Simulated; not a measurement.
# Ba2O6FeOs, r2SCAN: a self-consistent calculation at fixed positions

Program: an electronic-structure code (development build), plane waves with its own PAW datasets. The cell is a known structure type with other elements put in, at an estimated volume. It was generated, and needn't be a real material.

## Input

Lengths are in Å, energies in eV and positions fractional. Keys for the starting density, mixing and convergence are left out.

```yaml
crystal:
  lattice:
    - [0.0, 4.011693, 4.011693]
    - [4.011693, 0.0, 4.011693]
    - [4.011693, 4.011693, 0.0]
  atoms:
    - { symbol: Ba, position: [0.25, 0.25, 0.25] }
    - { symbol: Ba, position: [0.75, 0.75, 0.75] }
    - { symbol: O, position: [0.7744, 0.2256, 0.2256] }
    - { symbol: O, position: [0.2256, 0.7744, 0.2256] }
    - { symbol: O, position: [0.2256, 0.7744, 0.7744] }
    - { symbol: O, position: [0.7744, 0.2256, 0.7744] }
    - { symbol: O, position: [0.2256, 0.2256, 0.7744] }
    - { symbol: O, position: [0.7744, 0.7744, 0.2256] }
    - { symbol: Fe, position: [0.5, 0.5, 0.5] }
    - { symbol: Os, position: [0.0, 0.0, 0.0] }
kpoints:
  mp_grid: { grid: [4, 4, 4], shift: [0.0, 0.0, 0.0] }
magnetization:
  spin_polarized: false
scf:
  occupations: { method: fermi_dirac, width: 0.0599 }
  lower_state_search: "off"
hamiltonian:
  pseudopotentials: { kind: paw }
  xc: r2scan
basis:
  ecutwfc: 500
```

## Result

- Free energy: -31225.6371 eV per cell, -3122.5637 eV per atom (its zero depends on the PAW datasets)
- Energy extrapolated to zero smearing: -31225.5783 eV per cell
- Valence electrons: 88
- k-points at the start of the run: 8
- Spin: not polarised

Electrons near each atom are the smooth valence density's integral over a sphere (radii in Å: Ba 1.40, O 0.95, Fe 1.40, Os 1.40). The spheres may overlap, only waves up to 11 Å⁻¹ are summed, and the values aren't ionic charges.

| Atom | Electrons |
|---|---|
| Ba 1 | 7.40 |
| Ba 2 | 7.40 |
| O 3 | 5.83 |
| O 4 | 5.83 |
| O 5 | 5.83 |
| O 6 | 5.83 |
| O 7 | 5.83 |
| O 8 | 5.83 |
| Fe 9 | 15.26 |
| Os 10 | 17.16 |

Long-wave Fourier components of the smooth valence density, as its integral over the cell times exp(-iG·r), in electrons:

| h k l | d, Å | Re | Im |
|---|---|---|---|
| 0 0 1 | 4.632 | 3.42 | 0.00 |
| 0 1 0 | 4.632 | 3.42 | 0.00 |
| 1 0 0 | 4.632 | 3.42 | 0.00 |
| 1 1 1 | 4.632 | 3.42 | 0.00 |
| 0 1 1 | 4.012 | 24.4 | 0.00 |
| 1 0 1 | 4.012 | 24.4 | 0.00 |
| 1 1 0 | 4.012 | 24.4 | 0.00 |
| 0 1 -1 | 2.837 | 17.5 | 0.00 |
| 1 0 -1 | 2.837 | 17.5 | 0.00 |
| 1 1 2 | 2.837 | 17.5 | 0.00 |
| 1 2 1 | 2.837 | 17.5 | 0.00 |
| 1 -1 0 | 2.837 | 17.5 | 0.00 |
| 2 1 1 | 2.837 | 17.5 | 0.00 |
| 0 1 2 | 2.419 | -4.09 | 0.00 |

This state isn't known to be the ground state.
